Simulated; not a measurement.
# Pd5Sr, a composed functional: a self-consistent calculation at fixed positions

Program: an electronic-structure code (development build), plane waves with its own PAW datasets. The cell is strained, with displaced atoms. It was generated, and needn't be a real material.

## Input

Lengths are in Å, energies in eV and positions fractional. Keys for the starting density, mixing and convergence are left out.

```yaml
crystal:
  lattice:
    - [2.591219, 4.604659, 0.032759]
    - [-2.621603, 4.622201, 0.034046]
    - [-0.00105, 0.031469, 4.382204]
  atoms:
    - { symbol: Pd, position: [0.353179, 0.326002, 0.998075] }
    - { symbol: Pd, position: [0.636089, 0.673815, 0.038623] }
    - { symbol: Pd, position: [0.522386, 0.491493, 0.521169] }
    - { symbol: Pd, position: [0.489126, 4.4e-05, 0.516023] }
    - { symbol: Pd, position: [0.975954, 0.502467, 0.508981] }
    - { symbol: Sr, position: [0.985645, 0.990164, 0.984298] }
kpoints:
  mp_grid: { grid: [4, 4, 4], shift: [0.5, 0.0, 0.0] }
magnetization:
  spin_polarized: false
scf:
  occupations: { method: fermi_dirac }
  lower_state_search: "off"
hamiltonian:
  pseudopotentials: { kind: paw }
  xc:
    exchange: { pbe: { weight: 1.0, kappa: 1.06, mu: 0.2621 } }
    correlation: pbesol
basis:
  ecutwfc: 420
```

## Result

- Free energy: -38672.9984 eV per cell, -6445.4997 eV per atom (its zero depends on the PAW datasets)
- Energy extrapolated to zero smearing: -38672.9211 eV per cell
- Valence electrons: 100
- k-points at the start of the run: 32
- Spin: not polarised

Electrons near each atom are the smooth valence density's integral over a sphere (radii in Å: Pd 1.40, Sr 1.40). The spheres may overlap, only waves up to 11 Å⁻¹ are summed, and the values aren't ionic charges.

| Atom | Electrons |
|---|---|
| Pd 1 | 17.43 |
| Pd 2 | 17.51 |
| Pd 3 | 17.57 |
| Pd 4 | 17.51 |
| Pd 5 | 17.49 |
| Sr 6 | 8.15 |

Long-wave Fourier components of the smooth valence density, as its integral over the cell times exp(-iG·r), in electrons:

| h k l | d, Å | Re | Im |
|---|---|---|---|
| 1 1 0 | 4.613 | -19.8 | -3.66 |
| 0 1 0 | 4.551 | -21.6 | -0.16 |
| 1 0 0 | 4.526 | -26.6 | 3.26 |
| 0 0 1 | 4.382 | -8.05 | 1.55 |
| 1 1 1 | 3.200 | 4.80 | 5.52 |
| 0 1 1 | 3.168 | 8.70 | 1.13 |
| 1 0 1 | 3.159 | 3.79 | -2.85 |
| 1 1 -1 | 3.154 | 9.94 | 3.05 |
| 0 1 -1 | 3.145 | 3.11 | -0.26 |
| 1 0 -1 | 3.138 | -0.28 | -3.20 |
| 1 2 0 | 2.656 | 14.1 | 2.46 |
| 2 1 0 | 2.641 | 13.8 | 3.09 |
| 1 -1 0 | 2.606 | 13.5 | -3.63 |
| 2 2 0 | 2.307 | 17.1 | 2.13 |

This state isn't known to be the ground state.
